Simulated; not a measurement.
# Ru2I6, r2SCAN: a self-consistent calculation at fixed positions

Program: an electronic-structure code (development build), plane waves with its own PAW datasets. The cell is a known structure type with other elements put in, at an estimated volume. It was generated, and needn't be a real material.

## Input

Lengths are in Å, energies in eV and positions fractional. Keys for the starting density, mixing and convergence are left out.

```yaml
crystal:
  lattice:
    - [7.06169035, 0.0, 0.0]
    - [-3.53084568, 6.11560394, 0.0]
    - [0.0, 0.0, 6.37756422]
  atoms:
    - { symbol: Ru, position: [0.0, 0.0, 0.0] }
    - { symbol: Ru, position: [0.0, 0.0, 0.5] }
    - { symbol: I, position: [0.3107, 0.3107, 0.25] }
    - { symbol: I, position: [0.0, 0.3107, 0.75] }
    - { symbol: I, position: [0.6893, 0.0, 0.25] }
    - { symbol: I, position: [0.6893, 0.6893, 0.75] }
    - { symbol: I, position: [0.0, 0.6893, 0.25] }
    - { symbol: I, position: [0.3107, 0.0, 0.75] }
kpoints:
  mp_grid: { grid: [3, 3, 3], shift: [0.0, 0.0, 0.5] }
magnetization:
  spin_polarized: false
scf:
  occupations: { method: fermi_dirac, width: 0.0101 }
  lower_state_search: "off"
hamiltonian:
  pseudopotentials: { kind: paw }
  xc: r2scan
basis:
  ecutwfc: 500
```

## Result

- Free energy: -56950.5944 eV per cell, -7118.8243 eV per atom (its zero depends on the PAW datasets)
- Energy extrapolated to zero smearing: -56950.5910 eV per cell
- Valence electrons: 134
- k-points at the start of the run: 6
- Spin: not polarised

Electrons near each atom are the smooth valence density's integral over a sphere (radii in Å: Ru 1.40, I 1.40). The spheres may overlap, only waves up to 11 Å⁻¹ are summed, and the values aren't ionic charges.

| Atom | Electrons |
|---|---|
| Ru 1 | 15.01 |
| Ru 2 | 15.01 |
| I 3 | 15.09 |
| I 4 | 15.09 |
| I 5 | 15.09 |
| I 6 | 15.09 |
| I 7 | 15.09 |
| I 8 | 15.09 |

Long-wave Fourier components of the smooth valence density, as its integral over the cell times exp(-iG·r), in electrons:

| h k l | d, Å | Re | Im |
|---|---|---|---|
| 1 0 0 | 6.116 | 35.4 | 0.00 |
| 1 -1 0 | 6.116 | 35.4 | 0.00 |
| 0 1 0 | 6.116 | 35.4 | 0.00 |
| 2 -1 0 | 3.531 | -11.6 | 0.00 |
| 1 1 0 | 3.531 | -11.6 | 0.00 |
| 1 -2 0 | 3.531 | -11.6 | 0.00 |
| 0 0 2 | 3.189 | -43.6 | 0.00 |
| 1 -2 1 | 3.089 | 52.5 | 0.00 |
| 1 -2 -1 | 3.089 | -52.5 | 0.00 |
| 2 -1 1 | 3.089 | -52.5 | 0.00 |
| 2 -1 -1 | 3.089 | 52.5 | 0.00 |
| 1 1 1 | 3.089 | 52.5 | 0.00 |
| 1 1 -1 | 3.089 | -52.5 | 0.00 |
| 2 0 0 | 3.058 | 9.92 | 0.00 |

This state isn't known to be the ground state.
